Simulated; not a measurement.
# Ba2O6MnW, r2SCAN: a self-consistent calculation at fixed positions

Program: an electronic-structure code (development build), plane waves with its own PAW datasets. The cell is strained, with displaced atoms. It was generated, and needn't be a real material.

## Input

Lengths are in Å, energies in eV and positions fractional. Keys for the starting density, mixing and convergence are left out.

```yaml
crystal:
  lattice:
    - [0.111926, 4.158168, 4.367482]
    - [4.282844, 0.085166, 4.394242]
    - [4.249257, 4.151342, 0.118753]
  atoms:
    - { symbol: Ba, position: [0.239123, 0.253791, 0.259641] }
    - { symbol: Ba, position: [0.759608, 0.7503, 0.756112] }
    - { symbol: O, position: [0.770463, 0.246236, 0.232134] }
    - { symbol: O, position: [0.226105, 0.762756, 0.257505] }
    - { symbol: O, position: [0.231733, 0.796493, 0.718071] }
    - { symbol: O, position: [0.752742, 0.268294, 0.729631] }
    - { symbol: O, position: [0.261127, 0.254611, 0.766115] }
    - { symbol: O, position: [0.751031, 0.725793, 0.267428] }
    - { symbol: Mn, position: [0.013122, 0.983031, 0.005123] }
    - { symbol: W, position: [0.517089, 0.493905, 0.494797] }
kpoints:
  mp_grid: { grid: [4, 4, 4], shift: [0.5, 0.0, 0.5] }
magnetization:
  spin_polarized: false
scf:
  occupations: { method: fermi_dirac, width: 0.065 }
  lower_state_search: "off"
hamiltonian:
  pseudopotentials: { kind: paw }
  xc: r2scan
basis:
  ecutwfc: 500
```

## Result

- Free energy: -29648.8424 eV per cell, -2964.8842 eV per atom (its zero depends on the PAW datasets)
- Energy extrapolated to zero smearing: -29648.7911 eV per cell
- Valence electrons: 85
- k-points at the start of the run: 32
- Spin: not polarised

Electrons near each atom are the smooth valence density's integral over a sphere (radii in Å: Ba 1.40, O 0.95, Mn 1.40, W 1.40). The spheres may overlap, only waves up to 11 Å⁻¹ are summed, and the values aren't ionic charges.

| Atom | Electrons |
|---|---|
| Ba 1 | 7.35 |
| Ba 2 | 7.34 |
| O 3 | 5.62 |
| O 4 | 5.66 |
| O 5 | 5.63 |
| O 6 | 5.69 |
| O 7 | 5.62 |
| O 8 | 5.66 |
| Mn 9 | 14.55 |
| W 10 | 12.36 |

Long-wave Fourier components of the smooth valence density, as the integral over the cell of the density times exp(-iG·r), in electrons:

| h k l | d, Å | Re | Im |
|---|---|---|---|
| 1 1 1 | 4.984 | 0.48 | 0.38 |
| 0 1 0 | 4.850 | 2.64 | 0.69 |
| 1 0 0 | 4.813 | 5.04 | 0.05 |
| 0 0 1 | 4.805 | 0.71 | -0.84 |
| 1 1 0 | 4.319 | 21.0 | -2.34 |
| 0 1 1 | 4.208 | 21.0 | 0.98 |
| 1 0 1 | 4.111 | 20.7 | -2.68 |
| 1 2 1 | 3.066 | 15.8 | 1.02 |
| 2 1 1 | 3.010 | 15.2 | -1.90 |
| 1 1 2 | 2.968 | 14.9 | -4.83 |
| 1 0 -1 | 2.964 | 14.8 | -0.07 |
| 0 1 -1 | 2.946 | 14.4 | -1.05 |
| 1 -1 0 | 2.914 | 14.8 | -6.26 |
| 2 2 1 | 2.631 | 7.06 | 0.62 |

This state isn't known to be the ground state. Spin polarisation was switched off, and a magnetic state may lie much lower.
